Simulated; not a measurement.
# Pb4As4Cu16, PBE +U: a self-consistent calculation at fixed positions

Program: an electronic-structure code (development build), plane waves with its own PAW datasets. The cell is disordered. It was generated, and needn't be a real material.

## Input

Lengths are in Å, energies in eV and positions fractional. Keys for the starting density, mixing and convergence are left out.

```yaml
crystal:
  lattice:
    - [6.401534, -0.468955, -0.401712]
    - [-0.73259, 8.149217, 1.226045]
    - [-0.693708, -0.093085, 7.082246]
  atoms:
    - { symbol: Pb, position: [0.755602, 0.19333, 0.625424] }
    - { symbol: Pb, position: [0.98728, 0.485086, 0.255375] }
    - { symbol: Pb, position: [0.91743, 0.02826, 0.143497] }
    - { symbol: Pb, position: [0.757448, 0.868412, 0.638324] }
    - { symbol: As, position: [0.424932, 0.211417, 0.411496] }
    - { symbol: As, position: [0.223548, 0.952247, 0.388348] }
    - { symbol: As, position: [0.895571, 0.299953, 0.9363] }
    - { symbol: As, position: [0.315948, 0.057932, 0.083372] }
    - { symbol: Cu, position: [0.686675, 0.240067, 0.198628] }
    - { symbol: Cu, position: [0.05506, 0.197559, 0.426867] }
    - { symbol: Cu, position: [0.57162, 0.905926, 0.290312] }
    - { symbol: Cu, position: [0.763991, 0.498442, 0.679217] }
    - { symbol: Cu, position: [0.21793, 0.761737, 0.156251] }
    - { symbol: Cu, position: [0.23593, 0.326204, 0.122274] }
    - { symbol: Cu, position: [0.842608, 0.755477, 0.994792] }
    - { symbol: Cu, position: [0.517295, 0.287146, 0.857302] }
    - { symbol: Cu, position: [0.143528, 0.874811, 0.809396] }
    - { symbol: Cu, position: [0.33033, 0.429757, 0.558792] }
    - { symbol: Cu, position: [0.559341, 0.520789, 0.055701] }
    - { symbol: Cu, position: [0.363792, 0.728353, 0.601618] }
    - { symbol: Cu, position: [0.136108, 0.17861, 0.785407] }
    - { symbol: Cu, position: [0.198753, 0.578871, 0.886832] }
    - { symbol: Cu, position: [0.975075, 0.709546, 0.46989] }
    - { symbol: Cu, position: [0.531686, 0.983381, 0.846063] }
kpoints:
  mp_grid: { grid: [3, 3, 3], shift: [0.0, 0.5, 0.0] }
magnetization:
  spin_polarized: false
scf:
  occupations: { method: fermi_dirac }
  lower_state_search: "off"
hamiltonian:
  pseudopotentials: { kind: paw }
  xc: pbe
  hubbard:
    projectors: all-electron-ortho-atomic
    sites: [{ species: Cu, l: d, u_eff: 5.15 }]
basis:
  ecutwfc: 420
```

## Result

- Free energy: -173028.9997 eV per cell, -7209.5417 eV per atom (its zero depends on the PAW datasets)
- Energy extrapolated to zero smearing: -173028.8879 eV per cell
- Valence electrons: 420
- k-points at the start of the run: 14
- Spin: not polarised

Electrons near each atom are the smooth valence density's integral over a sphere (radii in Å: Pb 1.40, As 1.40, Cu 1.40). The spheres may overlap, only waves up to 11 Å⁻¹ are summed, and the values aren't ionic charges.

| Atom | Electrons |
|---|---|
| Pb 1 | 12.67 |
| Pb 2 | 12.31 |
| Pb 3 | 12.57 |
| Pb 4 | 12.42 |
| As 5 | 14.58 |
| As 6 | 14.71 |
| As 7 | 14.68 |
| As 8 | 14.67 |
| Cu 9 | 18.96 |
| Cu 10 | 19.04 |
| Cu 11 | 18.73 |
| Cu 12 | 18.55 |
| Cu 13 | 18.80 |
| Cu 14 | 19.04 |
| Cu 15 | 18.65 |
| Cu 16 | 18.87 |
| Cu 17 | 18.73 |
| Cu 18 | 18.54 |
| Cu 19 | 18.44 |
| Cu 20 | 18.63 |
| Cu 21 | 18.85 |
| Cu 22 | 18.50 |
| Cu 23 | 18.65 |
| Cu 24 | 18.65 |

Eigenvalues of the Hubbard occupation matrices (for one spin):

- Cu 9 3d: 0.96 0.98 0.98 0.99 0.99
- Cu 10 3d: 0.97 0.98 0.98 0.99 0.99
- Cu 11 3d: 0.97 0.99 0.99 0.99 0.99
- Cu 12 3d: 0.98 0.98 0.99 0.99 1.00
- Cu 13 3d: 0.97 0.98 0.99 0.99 0.99
- Cu 14 3d: 0.96 0.98 0.98 0.99 0.99
- Cu 15 3d: 0.98 0.99 0.99 0.99 0.99
- Cu 16 3d: 0.97 0.98 0.99 0.99 0.99
- Cu 17 3d: 0.98 0.98 0.99 0.99 0.99
- Cu 18 3d: 0.97 0.99 0.99 0.99 0.99
- Cu 19 3d: 0.98 0.99 0.99 0.99 1.00
- Cu 20 3d: 0.98 0.98 0.99 0.99 0.99
- Cu 21 3d: 0.97 0.98 0.99 0.99 0.99
- Cu 22 3d: 0.98 0.98 0.99 0.99 0.99
- Cu 23 3d: 0.97 0.98 0.99 0.99 0.99
- Cu 24 3d: 0.97 0.98 0.99 0.99 0.99

Long-wave Fourier components of the smooth valence density, as its integral over the cell times exp(-iG·r), in electrons:

| h k l | d, Å | Re | Im |
|---|---|---|---|
| 0 1 0 | 8.095 | 12.8 | -19.3 |
| 0 0 1 | 6.977 | 24.9 | 8.12 |
| 1 0 0 | 6.278 | 2.77 | -35.9 |
| 0 1 1 | 5.628 | -12.4 | -22.9 |
| 1 -1 0 | 5.366 | -12.3 | -22.2 |
| 1 0 -1 | 5.022 | -2.10 | 9.24 |
| 0 1 -1 | 4.997 | 3.15 | 7.86 |
| 1 -1 -1 | 4.727 | -4.99 | -21.1 |
| 1 1 0 | 4.636 | 4.32 | 11.5 |
| 1 0 1 | 4.377 | -12.6 | 0.63 |
| 0 2 0 | 4.048 | -43.0 | 18.9 |
| 1 1 -1 | 3.921 | 4.32 | -6.86 |
| 1 -1 1 | 3.899 | 2.83 | -5.13 |
| 1 1 1 | 3.804 | 7.40 | 20.0 |

This state isn't known to be the ground state.
